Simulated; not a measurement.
# Sr2Br4O8, r2SCAN: a self-consistent calculation at fixed positions

Program: an electronic-structure code (development build), plane waves with its own PAW datasets. The cell is a known structure type with other elements put in, at an estimated volume. It was generated, and needn't be a real material.

## Input

Lengths are in Å, energies in eV and positions fractional. Keys for the starting density, mixing and convergence are left out.

```yaml
crystal:
  lattice:
    - [6.164361, 0.0, 0.0]
    - [3.082181, -6.572628, 0.0]
    - [0.0, 0.0, -6.163124]
  atoms:
    - { symbol: Sr, position: [0.25, 0.5, 0.75] }
    - { symbol: Sr, position: [0.75, 0.5, 0.25] }
    - { symbol: Br, position: [0.5746, 0.8508, 0.75] }
    - { symbol: Br, position: [0.9254, 0.1492, 0.75] }
    - { symbol: Br, position: [0.4254, 0.1492, 0.25] }
    - { symbol: Br, position: [0.0746, 0.8508, 0.25] }
    - { symbol: O, position: [0.489, 0.7106, 0.8995] }
    - { symbol: O, position: [0.011, 0.2894, 0.8995] }
    - { symbol: O, position: [0.6996, 0.2894, 0.6005] }
    - { symbol: O, position: [0.8004, 0.7106, 0.6005] }
    - { symbol: O, position: [0.511, 0.2894, 0.1005] }
    - { symbol: O, position: [0.989, 0.7106, 0.1005] }
    - { symbol: O, position: [0.3004, 0.7106, 0.3995] }
    - { symbol: O, position: [0.1996, 0.2894, 0.3995] }
kpoints:
  mp_grid: { grid: [3, 3, 3], shift: [0.0, 0.0, 0.5] }
magnetization:
  spin_polarized: false
scf:
  occupations: { method: fermi_dirac }
  lower_state_search: "off"
hamiltonian:
  pseudopotentials: { kind: paw }
  xc: r2scan
total_charge: 1
basis:
  ecutwfc: 500
```

## Result

- Free energy: -22824.9611 eV per cell, -1630.3544 eV per atom (its zero depends on the PAW datasets)
- Energy extrapolated to zero smearing: -22824.8526 eV per cell
- Valence electrons: 95
- k-points at the start of the run: 8
- Spin: not polarised

Electrons near each atom are the smooth valence density's integral over a sphere (radii in Å: Sr 1.40, Br 1.40, O 0.95). The spheres may overlap, only waves up to 11 Å⁻¹ are summed, and the values aren't ionic charges.

| Atom | Electrons |
|---|---|
| Sr 1 | 7.92 |
| Sr 2 | 7.92 |
| Br 3 | 7.73 |
| Br 4 | 7.73 |
| Br 5 | 7.73 |
| Br 6 | 7.73 |
| O 7 | 5.80 |
| O 8 | 5.80 |
| O 9 | 5.80 |
| O 10 | 5.80 |
| O 11 | 5.80 |
| O 12 | 5.80 |
| O 13 | 5.80 |
| O 14 | 5.80 |

Long-wave Fourier components of the smooth valence density, as its integral over the cell times exp(-iG·r), in electrons:

| h k l | d, Å | Re | Im |
|---|---|---|---|
| 0 1 0 | 6.573 | -14.0 | 0.00 |
| 1 0 1 | 4.137 | -5.54 | 0.00 |
| 1 0 -1 | 4.137 | 5.54 | 0.00 |
| 1 1 1 | 4.137 | 5.54 | 0.00 |
| 1 1 -1 | 4.137 | -5.54 | 0.00 |
| 0 2 0 | 3.286 | -26.1 | 0.00 |
| 1 2 1 | 3.090 | 25.1 | 0.00 |
| 1 2 -1 | 3.090 | -25.1 | 0.00 |
| 1 -1 1 | 3.090 | -25.1 | 0.00 |
| 1 -1 -1 | 3.090 | 25.1 | 0.00 |
| 2 1 0 | 3.082 | 6.50 | 0.00 |
| 0 0 2 | 3.082 | -9.16 | 0.00 |
| 2 0 0 | 2.791 | -0.06 | 0.00 |
| 2 2 0 | 2.791 | -0.06 | 0.00 |

This state isn't known to be the ground state.
